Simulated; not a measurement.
# Mo6Se8Na, r2SCAN: a self-consistent calculation at fixed positions

Program: an electronic-structure code (development build), plane waves with its own PAW datasets. The cell is a crystal's, with a point defect. It was generated, and needn't be a real material.

## Input

Lengths are in Å, energies in eV and positions fractional. Keys for the starting density, mixing and convergence are left out.

```yaml
crystal:
  lattice:
    - [4.619253, 2.741664, 3.909944]
    - [-4.497508, 2.650386, 3.825328]
    - [-0.018176, -5.552198, 3.980948]
  atoms:
    - { symbol: Mo, position: [0.416526, 0.55479, 0.23761] }
    - { symbol: Mo, position: [0.225715, 0.404416, 0.555212] }
    - { symbol: Se, position: [0.570504, 0.229624, 0.41437] }
    - { symbol: Mo, position: [0.58176, 0.445753, 0.771541] }
    - { symbol: Mo, position: [0.777029, 0.582914, 0.448639] }
    - { symbol: Mo, position: [0.454126, 0.768727, 0.585821] }
    - { symbol: Na, position: [0.001229, 0.002109, 0.004439] }
    - { symbol: Se, position: [0.742206, 0.379241, 0.123471] }
    - { symbol: Se, position: [0.124548, 0.749918, 0.36754] }
    - { symbol: Se, position: [0.38203, 0.106177, 0.762363] }
    - { symbol: Se, position: [0.251751, 0.625055, 0.865847] }
    - { symbol: Mo, position: [0.873711, 0.25065, 0.627923] }
    - { symbol: Se, position: [0.628539, 0.883891, 0.244036] }
    - { symbol: Se, position: [0.223018, 0.234023, 0.233513] }
    - { symbol: Se, position: [0.770415, 0.781091, 0.772297] }
kpoints:
  mp_grid: { grid: [3, 3, 3], shift: [0.5, 0.5, 0.0] }
magnetization:
  spin_polarized: false
scf:
  occupations: { method: fermi_dirac }
  lower_state_search: "off"
hamiltonian:
  pseudopotentials: { kind: paw }
  xc: r2scan
basis:
  ecutwfc: 500
```

## Result

- Free energy: -75120.4346 eV per cell, -5008.0290 eV per atom (its zero depends on the PAW datasets)
- Energy extrapolated to zero smearing: -75120.3047 eV per cell
- Valence electrons: 221
- k-points at the start of the run: 14
- Spin: not polarised

Electrons near each atom are the smooth valence density's integral over a sphere (radii in Å: Mo 1.40, Se 1.40, Na 1.40). The spheres may overlap, only waves up to 11 Å⁻¹ are summed, and the values aren't ionic charges.

| Atom | Electrons |
|---|---|
| Mo 1 | 12.93 |
| Mo 2 | 12.91 |
| Se 3 | 15.41 |
| Mo 4 | 12.99 |
| Mo 5 | 12.93 |
| Mo 6 | 13.00 |
| Na 7 | 8.37 |
| Se 8 | 15.22 |
| Se 9 | 15.26 |
| Se 10 | 15.21 |
| Se 11 | 15.26 |
| Mo 12 | 12.77 |
| Se 13 | 15.20 |
| Se 14 | 15.26 |
| Se 15 | 15.27 |

Long-wave Fourier components of the smooth valence density, as its integral over the cell times exp(-iG·r), in electrons:

| h k l | d, Å | Re | Im |
|---|---|---|---|
| 0 0 1 | 6.831 | -28.3 | -2.65 |
| 1 0 0 | 6.640 | -32.4 | 1.62 |
| 0 1 0 | 6.468 | -26.3 | 0.03 |
| 1 0 1 | 4.774 | 8.91 | -2.16 |
| 1 0 -1 | 4.749 | 8.80 | 1.58 |
| 0 1 1 | 4.728 | 2.37 | 1.66 |
| 1 1 0 | 4.713 | 4.33 | 4.25 |
| 0 1 -1 | 4.666 | 15.2 | -0.06 |
| 1 -1 0 | 4.557 | 7.26 | -2.34 |
| 1 1 1 | 3.904 | 16.8 | -5.79 |
| 1 1 -1 | 3.855 | 10.7 | -0.46 |
| 1 -1 -1 | 3.801 | 13.1 | 0.96 |
| 1 -1 1 | 3.781 | 11.4 | 2.37 |
| 0 0 2 | 3.416 | -35.3 | 7.42 |

This state isn't known to be the ground state.
